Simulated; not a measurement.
# Hf4Si4Pd4, PBE: a self-consistent calculation at fixed positions

Program: an electronic-structure code (development build), plane waves with its own PAW datasets. The cell is disordered. It was generated, and needn't be a real material.

## Input

Lengths are in Å, energies in eV and positions fractional. Keys for the starting density, mixing and convergence are left out.

```yaml
crystal:
  lattice:
    - [6.193883, -0.039369, 0.975765]
    - [1.201451, 5.274119, -0.035429]
    - [-0.225841, 0.373473, 6.39978]
  atoms:
    - { symbol: Hf, position: [0.625438, 0.65783, 0.112064] }
    - { symbol: Hf, position: [0.142219, 0.784684, 0.949804] }
    - { symbol: Hf, position: [0.82291, 0.079449, 0.413548] }
    - { symbol: Hf, position: [0.310434, 0.967146, 0.526996] }
    - { symbol: Si, position: [0.251844, 0.593603, 0.310052] }
    - { symbol: Si, position: [0.102629, 0.22242, 0.124954] }
    - { symbol: Si, position: [0.019467, 0.669097, 0.599741] }
    - { symbol: Si, position: [0.762468, 0.932525, 0.803051] }
    - { symbol: Pd, position: [0.477218, 0.207679, 0.172591] }
    - { symbol: Pd, position: [0.457567, 0.285856, 0.779346] }
    - { symbol: Pd, position: [0.900349, 0.31063, 0.826724] }
    - { symbol: Pd, position: [0.673105, 0.573293, 0.554702] }
kpoints:
  mp_grid: { grid: [3, 4, 3], shift: [0.0, 0.5, 0.0] }
magnetization:
  spin_polarized: false
scf:
  occupations: { method: fermi_dirac }
  lower_state_search: "off"
hamiltonian:
  pseudopotentials: { kind: paw }
  xc: pbe
basis:
  ecutwfc: 420
```

## Result

- Free energy: -93321.6664 eV per cell, -7776.8055 eV per atom (its zero depends on the PAW datasets)
- Energy extrapolated to zero smearing: -93321.5272 eV per cell
- Valence electrons: 192
- k-points at the start of the run: 18
- Spin: not polarised

Electrons near each atom are the smooth valence density's integral over a sphere (radii in Å: Hf 1.40, Si 1.40, Pd 1.40). The spheres may overlap, only waves up to 11 Å⁻¹ are summed, and the values aren't ionic charges.

| Atom | Electrons |
|---|---|
| Hf 1 | 23.96 |
| Hf 2 | 24.14 |
| Hf 3 | 24.08 |
| Hf 4 | 24.02 |
| Si 5 | 3.78 |
| Si 6 | 3.59 |
| Si 7 | 4.08 |
| Si 8 | 3.94 |
| Pd 9 | 17.63 |
| Pd 10 | 17.42 |
| Pd 11 | 17.56 |
| Pd 12 | 17.53 |

Long-wave Fourier components of the smooth valence density, as the integral over the cell of the density times exp(-iG·r), in electrons:

| h k l | d, Å | Re | Im |
|---|---|---|---|
| 0 0 1 | 6.367 | -0.69 | 5.09 |
| 1 0 0 | 6.088 | -20.4 | 12.6 |
| 0 1 0 | 5.285 | 14.5 | -0.69 |
| 1 0 1 | 4.674 | 16.0 | 4.92 |
| 1 1 0 | 4.481 | 24.6 | -16.6 |
| 1 0 -1 | 4.170 | -9.85 | -24.6 |
| 0 1 1 | 4.102 | -18.7 | 2.43 |
| 0 1 -1 | 4.032 | -34.3 | 22.5 |
| 1 1 1 | 3.847 | 6.58 | 20.7 |
| 1 -1 0 | 3.633 | -0.38 | -30.9 |
| 1 1 -1 | 3.506 | -4.00 | 10.1 |
| 1 -1 1 | 3.234 | 17.8 | -22.7 |
| 0 0 2 | 3.184 | 25.5 | -1.30 |
| 1 -1 -1 | 3.082 | -14.7 | 6.96 |

This state isn't known to be the ground state.
